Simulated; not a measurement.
# Cd2Al4O8, r2SCAN: a self-consistent calculation at fixed positions

Program: an electronic-structure code (development build), plane waves with its own PAW datasets. The cell is a known structure type with other elements put in, at an estimated volume. It was generated, and needn't be a real material.

## Input

Lengths are in Å, energies in eV and positions fractional. Keys for the starting density, mixing and convergence are left out.

```yaml
crystal:
  lattice:
    - [0.0, 4.461401, 4.461401]
    - [4.461401, 0.0, 4.461401]
    - [4.461401, 4.461401, 0.0]
  atoms:
    - { symbol: Cd, position: [0.0, 0.0, 0.0] }
    - { symbol: Cd, position: [0.25, 0.25, 0.25] }
    - { symbol: Al, position: [0.625, 0.625, 0.625] }
    - { symbol: Al, position: [0.125, 0.625, 0.625] }
    - { symbol: Al, position: [0.625, 0.625, 0.125] }
    - { symbol: Al, position: [0.625, 0.125, 0.625] }
    - { symbol: O, position: [0.3883, 0.3883, 0.3883] }
    - { symbol: O, position: [0.4149, 0.8617, 0.8617] }
    - { symbol: O, position: [0.3883, 0.3883, 0.8351] }
    - { symbol: O, position: [0.8617, 0.4149, 0.8617] }
    - { symbol: O, position: [0.8351, 0.3883, 0.3883] }
    - { symbol: O, position: [0.8617, 0.8617, 0.8617] }
    - { symbol: O, position: [0.3883, 0.8351, 0.3883] }
    - { symbol: O, position: [0.8617, 0.8617, 0.4149] }
kpoints:
  mp_grid: { grid: [4, 4, 4], shift: [0.0, 0.0, 0.0] }
magnetization:
  spin_polarized: false
scf:
  occupations: { method: fermi_dirac }
  lower_state_search: "off"
hamiltonian:
  pseudopotentials: { kind: paw }
  xc: r2scan
basis:
  ecutwfc: 500
```

## Result

- Free energy: -23259.2686 eV per cell, -1661.3763 eV per atom (its zero depends on the PAW datasets)
- Energy extrapolated to zero smearing: -23259.2686 eV per cell
- Valence electrons: 100
- k-points at the start of the run: 8
- Spin: not polarised

Electrons near each atom are the smooth valence density's integral over a sphere (radii in Å: Cd 1.40, Al 1.40, O 0.95). The spheres may overlap, only waves up to 11 Å⁻¹ are summed, and the values aren't ionic charges.

| Atom | Electrons |
|---|---|
| Cd 1 | 18.87 |
| Cd 2 | 18.87 |
| Al 3 | 2.22 |
| Al 4 | 2.22 |
| Al 5 | 2.22 |
| Al 6 | 2.22 |
| O 7 | 5.70 |
| O 8 | 5.70 |
| O 9 | 5.70 |
| O 10 | 5.70 |
| O 11 | 5.70 |
| O 12 | 5.70 |
| O 13 | 5.70 |
| O 14 | 5.70 |

Long-wave Fourier components of the smooth valence density, as its integral over the cell times exp(-iG·r), in electrons:

| h k l | d, Å | Re | Im |
|---|---|---|---|
| 0 0 1 | 5.152 | 11.0 | -11.0 |
| 0 1 0 | 5.152 | 11.0 | -11.0 |
| 1 0 0 | 5.152 | 11.0 | -11.0 |
| 1 1 1 | 5.152 | 11.0 | 11.0 |
| 0 1 -1 | 3.155 | 28.9 | 0.00 |
| 1 0 -1 | 3.155 | 28.9 | 0.00 |
| 1 1 2 | 3.155 | 28.9 | 0.00 |
| 1 2 1 | 3.155 | 28.9 | 0.00 |
| 1 -1 0 | 3.155 | 28.9 | 0.00 |
| 2 1 1 | 3.155 | 28.9 | 0.00 |
| 0 1 2 | 2.690 | 11.7 | 11.7 |
| 0 2 1 | 2.690 | 11.7 | 11.7 |
| 1 0 2 | 2.690 | 11.7 | 11.7 |
| 1 1 -1 | 2.690 | 11.7 | -11.7 |

This state isn't known to be the ground state.
